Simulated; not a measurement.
# Fe2Si, r2SCAN: a self-consistent calculation at fixed positions

Program: an electronic-structure code (development build), plane waves with its own PAW datasets. The cell is a known structure type with other elements put in, at an estimated volume. It was generated, and needn't be a real material.

## Input

Lengths are in Å, energies in eV and positions fractional. Keys for the starting density, mixing and convergence are left out.

```yaml
crystal:
  lattice:
    - [0.0, 2.942864, 2.942864]
    - [2.942864, 0.0, 2.942864]
    - [2.942864, 2.942864, 0.0]
  atoms:
    - { symbol: Fe, position: [0.25, 0.25, 0.25] }
    - { symbol: Fe, position: [0.75, 0.75, 0.75] }
    - { symbol: Si, position: [0.0, 0.0, 0.0] }
kpoints:
  mp_grid: { grid: [5, 5, 5], shift: [0.0, 0.0, 0.0] }
magnetization:
  spin_polarized: false
scf:
  occupations: { method: fermi_dirac }
  lower_state_search: "off"
hamiltonian:
  pseudopotentials: { kind: paw }
  xc: r2scan
basis:
  ecutwfc: 500
```

## Result

- Free energy: -9607.3058 eV per cell, -3202.4353 eV per atom (its zero depends on the PAW datasets)
- Energy extrapolated to zero smearing: -9607.1625 eV per cell
- Valence electrons: 36
- k-points at the start of the run: 10
- Spin: not polarised

Electrons near each atom are the smooth valence density's integral over a sphere (radii in Å: Fe 1.40, Si 1.40). The spheres may overlap, only waves up to 11 Å⁻¹ are summed, and the values aren't ionic charges.

| Atom | Electrons |
|---|---|
| Fe 1 | 15.40 |
| Fe 2 | 15.40 |
| Si 3 | 3.47 |

Long-wave Fourier components of the smooth valence density, as the integral over the cell of the density times exp(-iG·r), in electrons:

| h k l | d, Å | Re | Im |
|---|---|---|---|
| 1 1 1 | 3.398 | 1.42 | 0.00 |
| 0 0 1 | 3.398 | 1.42 | 0.00 |
| 0 1 0 | 3.398 | 1.42 | 0.00 |
| 1 0 0 | 3.398 | 1.42 | 0.00 |
| 0 1 1 | 2.943 | -21.6 | 0.00 |
| 1 0 1 | 2.943 | -21.6 | 0.00 |
| 1 1 0 | 2.943 | -21.6 | 0.00 |
| 0 1 -1 | 2.081 | 17.5 | 0.00 |
| 1 0 -1 | 2.081 | 17.5 | 0.00 |
| 1 1 2 | 2.081 | 17.5 | 0.00 |
| 1 2 1 | 2.081 | 17.5 | 0.00 |
| 1 -1 0 | 2.081 | 17.5 | 0.00 |
| 2 1 1 | 2.081 | 17.5 | 0.00 |
| 1 2 2 | 1.775 | -0.24 | 0.00 |

This state isn't known to be the ground state. Spin polarisation was switched off, and a magnetic state may lie much lower.
